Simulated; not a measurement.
# Sc6Si6Al4, PBE: a self-consistent calculation at fixed positions

Program: an electronic-structure code (development build), plane waves with its own PAW datasets. The cell is a known structure type with other elements put in, then strained and with its atoms displaced. It was generated, and needn't be a real material.

## Input

Lengths are in Å, energies in eV and positions fractional. Keys for the starting density, mixing and convergence are left out.

```yaml
crystal:
  lattice:
    - [4.111997, -0.067756, 0.069651]
    - [2.138439, -5.215979, 0.063383]
    - [-0.229377, 0.077294, -13.622525]
  atoms:
    - { symbol: Sc, position: [0.376623, 0.262963, 0.749134] }
    - { symbol: Sc, position: [0.629617, 0.726259, 0.251275] }
    - { symbol: Si, position: [0.389326, 0.224795, 0.962504] }
    - { symbol: Si, position: [0.598879, 0.765067, 0.461616] }
    - { symbol: Si, position: [0.61735, 0.758516, 0.035773] }
    - { symbol: Si, position: [0.367041, 0.237725, 0.540116] }
    - { symbol: Sc, position: [0.090026, 0.832436, 0.888408] }
    - { symbol: Sc, position: [0.93058, 0.157963, 0.386773] }
    - { symbol: Sc, position: [0.922156, 0.162908, 0.113286] }
    - { symbol: Sc, position: [0.079389, 0.832222, 0.607034] }
    - { symbol: Al, position: [0.215997, 0.575026, 0.405318] }
    - { symbol: Al, position: [0.78187, 0.40275, 0.903552] }
    - { symbol: Al, position: [0.797288, 0.420294, 0.595953] }
    - { symbol: Al, position: [0.215261, 0.588327, 0.093891] }
    - { symbol: Si, position: [0.658311, 0.662861, 0.750326] }
    - { symbol: Si, position: [0.346135, 0.315523, 0.248713] }
kpoints:
  mp_grid: { grid: [5, 4, 2], shift: [0.0, 0.0, 0.5] }
magnetization:
  spin_polarized: false
scf:
  occupations: { method: fermi_dirac }
  lower_state_search: "off"
hamiltonian:
  pseudopotentials: { kind: paw }
  xc: pbe
basis:
  ecutwfc: 420
```

## Result

- Free energy: -18787.8614 eV per cell, -1174.2413 eV per atom (its zero depends on the PAW datasets)
- Energy extrapolated to zero smearing: -18787.7048 eV per cell
- Valence electrons: 102
- k-points at the start of the run: 20
- Spin: not polarised

Electrons near each atom are the smooth valence density's integral over a sphere (radii in Å: Sc 1.40, Si 1.40, Al 1.40). The spheres may overlap, only waves up to 11 Å⁻¹ are summed, and the values aren't ionic charges.

| Atom | Electrons |
|---|---|
| Sc 1 | 9.51 |
| Sc 2 | 9.50 |
| Si 3 | 3.53 |
| Si 4 | 3.55 |
| Si 5 | 3.55 |
| Si 6 | 3.56 |
| Sc 7 | 9.53 |
| Sc 8 | 9.52 |
| Sc 9 | 9.53 |
| Sc 10 | 9.53 |
| Al 11 | 2.44 |
| Al 12 | 2.44 |
| Al 13 | 2.48 |
| Al 14 | 2.43 |
| Si 15 | 3.40 |
| Si 16 | 3.39 |

Long-wave Fourier components of the smooth valence density, as its integral over the cell times exp(-iG·r), in electrons:

| h k l | d, Å | Re | Im |
|---|---|---|---|
| 0 0 1 | 13.616 | -0.27 | -0.27 |
| 0 0 2 | 6.808 | -4.67 | 0.14 |
| 0 1 0 | 5.180 | 8.62 | 0.08 |
| 0 1 -1 | 4.858 | 2.07 | -0.01 |
| 0 1 1 | 4.825 | -2.07 | -0.55 |
| 0 0 3 | 4.539 | -0.22 | 0.71 |
| 0 1 -2 | 4.143 | 5.97 | 0.60 |
| 0 1 2 | 4.102 | 5.17 | 1.37 |
| 1 1 0 | 3.862 | 10.8 | -0.94 |
| 1 0 0 | 3.778 | 9.37 | -0.98 |
| 1 1 -1 | 3.750 | 17.6 | 0.16 |
| 1 1 1 | 3.681 | -16.6 | -0.27 |
| 1 0 -1 | 3.666 | -16.0 | 1.01 |
| 1 0 1 | 3.615 | 14.9 | -0.33 |

This state isn't known to be the ground state.
